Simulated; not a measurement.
# RhMn3N, a composed functional: a self-consistent calculation at fixed positions

Program: an electronic-structure code (development build), plane waves with its own PAW datasets. The cell is strained, with displaced atoms. It was generated, and needn't be a real material.

## Input

Lengths are in Å, energies in eV and positions fractional. Keys for the starting density, mixing and convergence are left out.

```yaml
crystal:
  lattice:
    - [3.895809, 0.117572, -0.048944]
    - [0.117572, 4.077819, 0.003255]
    - [-0.048944, 0.003255, 4.041942]
  atoms:
    - { symbol: Rh, position: [0.940868, 0.018153, 0.949732], spin: 1.0 }
    - { symbol: Mn, position: [0.005987, 0.531683, 0.549593], spin: 4.5 }
    - { symbol: Mn, position: [0.532262, 0.973155, 0.445324], spin: 4.5 }
    - { symbol: Mn, position: [0.451172, 0.558477, 0.993774], spin: 4.5 }
    - { symbol: "N", position: [0.501979, 0.470832, 0.53762] }
kpoints:
  mp_grid: { grid: [5, 5, 5], shift: [0, 0, 0] }
magnetization:
  spin_polarized: true
scf:
  occupations: { method: fermi_dirac }
hamiltonian:
  pseudopotentials: { kind: paw }
  xc:
    exchange: pbe
    correlation: pbe
    exx: { coeff: 0.483, omega: 0.236 }
basis:
  ecutwfc: 420
```

## Result

- Free energy: -18485.7462 eV per cell, -3697.1492 eV per atom (its zero depends on the PAW datasets)
- Energy extrapolated to zero smearing: -18485.7339 eV per cell
- Valence electrons: 67
- k-points at the start of the run: 63
- Spin: collinear
- Total spin moment of the cell: about 4.8 μB

Electrons near each atom are the smooth valence density's integral over a sphere (radii in Å: Rh 1.40, Mn 1.40, N 1.02). The spheres may overlap, only waves up to 11 Å⁻¹ are summed, and the values aren't ionic charges. The spin moments are the program's own, from other spheres that don't overlap.

| Atom | Electrons | Spin moment, μB |
|---|---|---|
| Rh 1 | 16.45 | 0.54 |
| Mn 2 | 14.80 | -3.68 |
| Mn 3 | 14.53 | 3.91 |
| Mn 4 | 14.65 | 3.70 |
| N 5 | 5.17 | -0.08 |

Long-wave Fourier components of the smooth valence density, as its integral over the cell times exp(-iG·r), in electrons:

| h k l | d, Å | Re | Im |
|---|---|---|---|
| 0 1 0 | 4.072 | -2.03 | 6.53 |
| 0 0 1 | 4.041 | -2.16 | 5.17 |
| 1 0 0 | 3.890 | -2.97 | 3.14 |
| 1 1 0 | 2.900 | 3.58 | 5.46 |
| 0 1 1 | 2.872 | 3.97 | -4.68 |
| 0 1 -1 | 2.865 | 3.35 | 3.99 |
| 1 0 -1 | 2.838 | 2.77 | -9.20 |
| 1 0 1 | 2.768 | 2.16 | 6.96 |
| 1 -1 0 | 2.733 | 0.85 | 12.1 |
| 1 1 -1 | 2.374 | 31.6 | -5.01 |
| 1 1 1 | 2.338 | 28.6 | 2.63 |
| 1 -1 -1 | 2.285 | 26.2 | 4.56 |
| 1 -1 1 | 2.244 | 26.1 | 10.7 |
| 0 2 0 | 2.036 | 28.8 | -6.35 |

This state isn't known to be the ground state.
